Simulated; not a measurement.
# Ce4Br2As4, PBE: a self-consistent calculation at fixed positions

Program: an electronic-structure code (development build), plane waves with its own PAW datasets. The cell is a known structure type with other elements put in, then strained and with its atoms displaced. It was generated, and needn't be a real material.

## Input

Lengths are in Å, energies in eV and positions fractional. Keys for the starting density, mixing and convergence are left out.

```yaml
crystal:
  lattice:
    - [0.013317, 0.004697, 6.584256]
    - [6.685828, -3.58013, 3.303124]
    - [6.655706, 3.548347, -3.276091]
  atoms:
    - { symbol: Ce, position: [0.337548, 0.036254, 0.671132] }
    - { symbol: Ce, position: [0.641939, 0.993897, 0.301457] }
    - { symbol: Ce, position: [0.162144, 0.7129, 0.022122] }
    - { symbol: Ce, position: [0.842981, 0.31113, 0.98394] }
    - { symbol: Br, position: [0.240235, 0.513369, 0.51667] }
    - { symbol: Br, position: [0.743987, 0.502057, 0.495011] }
    - { symbol: As, position: [0.351225, 0.752258, 0.422446] }
    - { symbol: As, position: [0.639009, 0.238409, 0.538006] }
    - { symbol: As, position: [0.156556, 0.426013, 0.775931] }
    - { symbol: As, position: [0.848553, 0.556245, 0.240882] }
kpoints:
  mp_grid: { grid: [4, 3, 3], shift: [0.5, 0.0, 0.0] }
magnetization:
  spin_polarized: false
scf:
  occupations: { method: fermi_dirac }
  lower_state_search: "off"
hamiltonian:
  pseudopotentials: { kind: paw }
  xc: pbe
basis:
  ecutwfc: 420
```

## Result

- Free energy: -51289.3501 eV per cell, -5128.9350 eV per atom (its zero depends on the PAW datasets)
- Energy extrapolated to zero smearing: -51288.6467 eV per cell
- Valence electrons: 122
- k-points at the start of the run: 18
- Spin: not polarised

Electrons near each atom are the smooth valence density's integral over a sphere (radii in Å: Ce 1.40, Br 1.40, As 1.40). The spheres may overlap, only waves up to 11 Å⁻¹ are summed, and the values aren't ionic charges.

| Atom | Electrons |
|---|---|
| Ce 1 | 9.20 |
| Ce 2 | 9.21 |
| Ce 3 | 9.21 |
| Ce 4 | 9.20 |
| Br 5 | 6.43 |
| Br 6 | 6.54 |
| As 7 | 14.25 |
| As 8 | 14.01 |
| As 9 | 14.11 |
| As 10 | 14.07 |

Long-wave Fourier components of the smooth valence density, as its integral over the cell times exp(-iG·r), in electrons:

| h k l | d, Å | Re | Im |
|---|---|---|---|
| 0 1 1 | 6.671 | 19.1 | 0.79 |
| 0 1 0 | 6.303 | -22.1 | -2.20 |
| 0 0 1 | 6.278 | -22.2 | -3.93 |
| 1 1 0 | 5.914 | -2.94 | -0.32 |
| 1 0 -1 | 5.895 | 3.84 | -2.74 |
| 1 0 0 | 4.842 | -1.79 | -1.41 |
| 1 1 -1 | 4.835 | 1.56 | 1.86 |
| 1 2 0 | 3.926 | 16.6 | 6.95 |
| 1 -1 -1 | 3.919 | 15.9 | -3.50 |
| 1 1 1 | 3.918 | -15.2 | -4.24 |
| 1 0 -2 | 3.903 | -16.2 | 2.40 |
| 0 2 1 | 3.782 | -13.2 | 6.24 |
| 0 1 2 | 3.766 | -9.18 | -4.85 |
| 1 2 1 | 3.692 | -1.30 | -0.07 |

This state isn't known to be the ground state.
